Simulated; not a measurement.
# Ba4Si2S8, PBE: a self-consistent calculation at fixed positions

Program: an electronic-structure code (development build), plane waves with its own PAW datasets. The cell is a known structure type with other elements put in, then strained and with its atoms displaced. It was generated, and needn't be a real material.

## Input

Lengths are in Å, energies in eV and positions fractional. Keys for the starting density, mixing and convergence are left out.

```yaml
crystal:
  lattice:
    - [0.014674, 7.223565, 0.030053]
    - [7.154981, -3.597116, 0.010259]
    - [-2.059086, 3.573784, -8.068761]
  atoms:
    - { symbol: Ba, position: [0.170912, 0.036339, 0.711171] }
    - { symbol: Ba, position: [0.847416, 0.959388, 0.286189] }
    - { symbol: Ba, position: [0.409793, 0.679495, 0.852707] }
    - { symbol: Ba, position: [0.580766, 0.317402, 0.143226] }
    - { symbol: Si, position: [0.158067, 0.610374, 0.294911] }
    - { symbol: Si, position: [0.852434, 0.396547, 0.700414] }
    - { symbol: S, position: [0.310822, 0.895511, 0.26924] }
    - { symbol: S, position: [0.684609, 0.108789, 0.738548] }
    - { symbol: S, position: [0.119978, 0.363543, 0.113671] }
    - { symbol: S, position: [0.883169, 0.651757, 0.892061] }
    - { symbol: S, position: [0.320131, 0.633597, 0.458388] }
    - { symbol: S, position: [0.164793, 0.38231, 0.537648] }
    - { symbol: S, position: [0.671352, 0.368168, 0.542227] }
    - { symbol: S, position: [0.83952, 0.629703, 0.470035] }
kpoints:
  mp_grid: { grid: [3, 3, 3], shift: [0.5, 0.5, 0.5] }
magnetization:
  spin_polarized: false
scf:
  occupations: { method: fermi_dirac, width: 0.0226 }
  lower_state_search: "off"
hamiltonian:
  pseudopotentials: { kind: paw }
  xc: pbe
basis:
  ecutwfc: 420
```

## Result

- Free energy: -32299.7274 eV per cell, -2307.1234 eV per atom (its zero depends on the PAW datasets)
- Energy extrapolated to zero smearing: -32299.7179 eV per cell
- Valence electrons: 96
- k-points at the start of the run: 14
- Spin: not polarised

Electrons near each atom are the smooth valence density's integral over a sphere (radii in Å: Ba 1.40, Si 1.40, S 1.32). The spheres may overlap, only waves up to 11 Å⁻¹ are summed, and the values aren't ionic charges.

| Atom | Electrons |
|---|---|
| Ba 1 | 7.31 |
| Ba 2 | 7.30 |
| Ba 3 | 7.31 |
| Ba 4 | 7.31 |
| Si 5 | 4.19 |
| Si 6 | 3.99 |
| S 7 | 5.38 |
| S 8 | 5.34 |
| S 9 | 5.45 |
| S 10 | 5.38 |
| S 11 | 5.62 |
| S 12 | 5.58 |
| S 13 | 5.54 |
| S 14 | 5.50 |

Long-wave Fourier components of the smooth valence density, as its integral over the cell times exp(-iG·r), in electrons:

| h k l | d, Å | Re | Im |
|---|---|---|---|
| 0 0 1 | 8.076 | -9.35 | 0.24 |
| 0 1 0 | 6.933 | -8.62 | 0.77 |
| 1 0 0 | 6.228 | 2.64 | -1.26 |
| 1 -1 1 | 6.185 | 2.86 | -0.57 |
| 0 1 -1 | 6.067 | 1.11 | -0.17 |
| 1 -1 0 | 5.741 | -5.83 | -1.00 |
| 1 0 1 | 5.722 | -5.67 | -0.27 |
| 0 1 1 | 4.709 | 2.92 | -0.40 |
| 1 0 -1 | 4.399 | -2.61 | 0.85 |
| 1 -1 2 | 4.360 | -3.87 | -0.36 |
| 0 0 2 | 4.038 | -7.57 | -0.35 |
| 1 1 0 | 3.990 | 6.31 | 1.16 |
| 1 -2 1 | 3.973 | 5.82 | -0.56 |
| 0 1 -2 | 3.947 | 2.06 | -0.54 |

This state isn't known to be the ground state.
